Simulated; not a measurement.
# Ge4CaSrBe4, PBE0: a self-consistent calculation at fixed positions

Program: an electronic-structure code (development build), plane waves with its own PAW datasets. The cell is a crystal's, with a point defect. It was generated, and needn't be a real material.

## Input

Lengths are in Å, energies in eV and positions fractional. Keys for the starting density, mixing and convergence are left out.

```yaml
crystal:
  lattice:
    - [3.903045, 0.105434, 0.001389]
    - [0.105434, 4.140707, 0.045446]
    - [0.003427, 0.112145, 9.730872]
  atoms:
    - { symbol: Ge, position: [0.232115, 0.204654, 0.360192] }
    - { symbol: Ge, position: [0.715318, 0.794076, 0.641419] }
    - { symbol: Ca, position: [0.272245, 0.290821, 0.740547] }
    - { symbol: Sr, position: [0.751581, 0.771558, 0.236346] }
    - { symbol: Be, position: [0.239634, 0.3002, 0.119541] }
    - { symbol: Be, position: [0.750584, 0.779922, 0.912359] }
    - { symbol: Ge, position: [0.728368, 0.245141, 0.01148] }
    - { symbol: Ge, position: [0.199603, 0.680346, 0.993102] }
    - { symbol: Be, position: [0.687524, 0.267123, 0.481961] }
    - { symbol: Be, position: [0.288653, 0.785577, 0.504337] }
kpoints:
  mp_grid: { grid: [4, 3, 1], shift: [0, 0, 0] }
magnetization:
  spin_polarized: false
scf:
  occupations: { method: fermi_dirac }
hamiltonian:
  pseudopotentials: { kind: paw }
  xc: pbe0
basis:
  ecutwfc: 420
```

## Result

The hybrid ran on the mesh above. Its free energy and density were then corrected to a 5×4×2 mesh, by adding the change that a PBE run showed between the two meshes.

- Free energy: -22919.0464 eV per cell, -2291.9046 eV per atom (its zero depends on the PAW datasets)
- Valence electrons: 84
- k-points at the start of the run: 7
- Spin: not polarised

Electrons near each atom are the smooth valence density's integral over a sphere (radii in Å: Ge 1.40, Ca 1.40, Sr 1.40, Be 1.31). The spheres may overlap, only waves up to 11 Å⁻¹ are summed, and the values aren't ionic charges.

| Atom | Electrons |
|---|---|
| Ge 1 | 13.28 |
| Ge 2 | 13.15 |
| Ca 3 | 8.50 |
| Sr 4 | 8.24 |
| Be 5 | 2.50 |
| Be 6 | 2.46 |
| Ge 7 | 13.33 |
| Ge 8 | 13.51 |
| Be 9 | 1.89 |
| Be 10 | 1.96 |

Long-wave Fourier components of the smooth valence density, as its integral over the cell times exp(-iG·r), in electrons:

| h k l | d, Å | Re | Im |
|---|---|---|---|
| 0 0 1 | 9.729 | 9.21 | -0.58 |
| 0 0 2 | 4.864 | 7.45 | -2.71 |
| 0 1 0 | 4.136 | 0.92 | -1.50 |
| 1 0 0 | 3.899 | -0.64 | -0.48 |
| 0 1 1 | 3.837 | -14.8 | -2.32 |
| 0 1 -1 | 3.776 | -1.62 | 2.55 |
| 1 0 -1 | 3.619 | 7.40 | 5.08 |
| 1 0 1 | 3.619 | -0.83 | -1.82 |
| 0 0 3 | 3.243 | 35.7 | -2.14 |
| 0 1 2 | 3.186 | 11.7 | 0.10 |
| 0 1 -2 | 3.116 | -19.6 | -0.08 |
| 1 0 -2 | 3.043 | -17.6 | -2.38 |
| 1 0 2 | 3.042 | 22.2 | 4.92 |
| 1 1 0 | 2.914 | -11.5 | 8.02 |

This state isn't known to be the ground state.
